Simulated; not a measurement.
# Pb3Tb, PBEsol: a self-consistent calculation at fixed positions

Program: an electronic-structure code (development build), plane waves with its own PAW datasets. The cell is a known structure type with other elements put in, at an estimated volume. It was generated, and needn't be a real material.

## Input

Lengths are in Å, energies in eV and positions fractional. Keys for the starting density, mixing and convergence are left out.

```yaml
crystal:
  lattice:
    - [4.876543, 0.0, 0.0]
    - [0.0, 4.876543, 0.0]
    - [0.0, 0.0, 4.876543]
  atoms:
    - { symbol: Pb, position: [0.0, 0.5, 0.5] }
    - { symbol: Pb, position: [0.5, 0.0, 0.5] }
    - { symbol: Pb, position: [0.5, 0.5, 0.0] }
    - { symbol: Tb, position: [0.0, 0.0, 0.0] }
kpoints:
  mp_grid: { grid: [4, 4, 4], shift: [0.5, 0.5, 0.5] }
magnetization:
  spin_polarized: false
scf:
  occupations: { method: fermi_dirac }
  lower_state_search: "off"
hamiltonian:
  pseudopotentials: { kind: paw }
  xc: pbesol
basis:
  ecutwfc: 420
```

## Result

- Free energy: -45098.8703 eV per cell, -11274.7176 eV per atom (its zero depends on the PAW datasets)
- Energy extrapolated to zero smearing: -45098.4466 eV per cell
- Valence electrons: 61
- k-points at the start of the run: 4
- Spin: not polarised

Electrons near each atom are the smooth valence density's integral over a sphere (radii in Å: Pb 1.40, Tb 1.40). The spheres may overlap, only waves up to 11 Å⁻¹ are summed, and the values aren't ionic charges.

| Atom | Electrons |
|---|---|
| Pb 1 | 12.04 |
| Pb 2 | 12.04 |
| Pb 3 | 12.04 |
| Tb 4 | 16.83 |

Long-wave Fourier components of the smooth valence density, as its integral over the cell times exp(-iG·r), in electrons:

| h k l | d, Å | Re | Im |
|---|---|---|---|
| 0 0 1 | 4.877 | 4.52 | 0.00 |
| 0 1 0 | 4.877 | 4.52 | 0.00 |
| 1 0 0 | 4.877 | 4.52 | 0.00 |
| 0 1 1 | 3.448 | 4.23 | 0.00 |
| 0 1 -1 | 3.448 | 4.23 | 0.00 |
| 1 0 1 | 3.448 | 4.23 | 0.00 |
| 1 0 -1 | 3.448 | 4.23 | 0.00 |
| 1 1 0 | 3.448 | 4.23 | 0.00 |
| 1 -1 0 | 3.448 | 4.23 | 0.00 |
| 1 1 1 | 2.816 | 31.9 | 0.00 |
| 1 1 -1 | 2.816 | 31.9 | 0.00 |
| 1 -1 1 | 2.816 | 31.9 | 0.00 |
| 1 -1 -1 | 2.816 | 31.9 | 0.00 |
| 0 0 2 | 2.438 | 27.1 | 0.00 |

This state isn't known to be the ground state.
